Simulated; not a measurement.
# Ba3As4Li4, PBE: a self-consistent calculation at fixed positions

Program: an electronic-structure code (development build), plane waves with its own PAW datasets. The cell is a slab in vacuum. It was generated, and needn't be a real material.

## Input

Lengths are in Å, energies in eV and positions fractional. Keys for the starting density, mixing and convergence are left out.

```yaml
crystal:
  lattice:
    - [8.873425, 0.0, 0.0]
    - [1.218868, -4.506357, 0.0]
    - [0.0, 0.0, 17.611275]
  atoms:
    - { symbol: Ba, position: [0.317868, 0.849177, 0.332469] }
    - { symbol: Ba, position: [0.946861, 0.020142, 0.193474] }
    - { symbol: Ba, position: [0.354575, 0.819, 0.084412] }
    - { symbol: As, position: [0.192637, 0.410864, 0.203032] }
    - { symbol: As, position: [0.064367, 0.494933, 0.072202] }
    - { symbol: As, position: [0.605995, 0.162317, 0.036899] }
    - { symbol: As, position: [0.653763, 0.681851, 0.246928] }
    - { symbol: Li, position: [0.52474, 0.234263, 0.185096] }
    - { symbol: Li, position: [0.646869, 0.161935, 0.336814] }
    - { symbol: Li, position: [0.710019, 0.67806, 0.089602] }
    - { symbol: Li, position: [0.930748, 0.503037, 0.318595] }
kpoints:
  mp_grid: { grid: [2, 4, 1], shift: [0.0, 0.5, 0.0] }
magnetization:
  spin_polarized: false
scf:
  occupations: { method: fermi_dirac }
  lower_state_search: "off"
hamiltonian:
  pseudopotentials: { kind: paw }
  xc: pbe
basis:
  ecutwfc: 420
```

## Result

- Free energy: -38096.9713 eV per cell, -3463.3610 eV per atom (its zero depends on the PAW datasets)
- Energy extrapolated to zero smearing: -38096.8307 eV per cell
- Valence electrons: 102
- k-points at the start of the run: 4
- Spin: not polarised

Electrons near each atom are the smooth valence density's integral over a sphere (radii in Å: Ba 1.40, As 1.40, Li 1.40). The spheres may overlap, only waves up to 11 Å⁻¹ are summed, and the values aren't ionic charges.

| Atom | Electrons |
|---|---|
| Ba 1 | 7.34 |
| Ba 2 | 7.43 |
| Ba 3 | 7.39 |
| As 4 | 14.07 |
| As 5 | 13.89 |
| As 6 | 13.88 |
| As 7 | 13.98 |
| Li 8 | 2.68 |
| Li 9 | 2.46 |
| Li 10 | 2.72 |
| Li 11 | 2.48 |

Long-wave Fourier components of the smooth valence density, as the integral over the cell of the density times exp(-iG·r), in electrons:

| h k l | d, Å | Re | Im |
|---|---|---|---|
| 0 0 1 | 17.611 | 40.3 | -70.5 |
| 0 0 2 | 8.806 | -15.1 | -31.9 |
| 1 0 0 | 8.566 | -4.40 | -3.45 |
| 1 0 1 | 7.703 | -3.74 | 0.06 |
| 1 0 -1 | 7.703 | 4.35 | -0.58 |
| 1 0 2 | 6.140 | -8.33 | -6.21 |
| 1 0 -2 | 6.140 | 1.66 | 9.44 |
| 0 0 3 | 5.870 | 4.87 | -4.26 |
| 1 0 3 | 4.842 | -19.9 | 6.07 |
| 1 0 -3 | 4.842 | -6.58 | 10.8 |
| 0 1 0 | 4.506 | -11.7 | 0.95 |
| 1 1 0 | 4.502 | -17.9 | 6.67 |
| 0 0 4 | 4.403 | 13.5 | -17.5 |
| 0 1 1 | 4.366 | 0.08 | 2.27 |

This state isn't known to be the ground state.
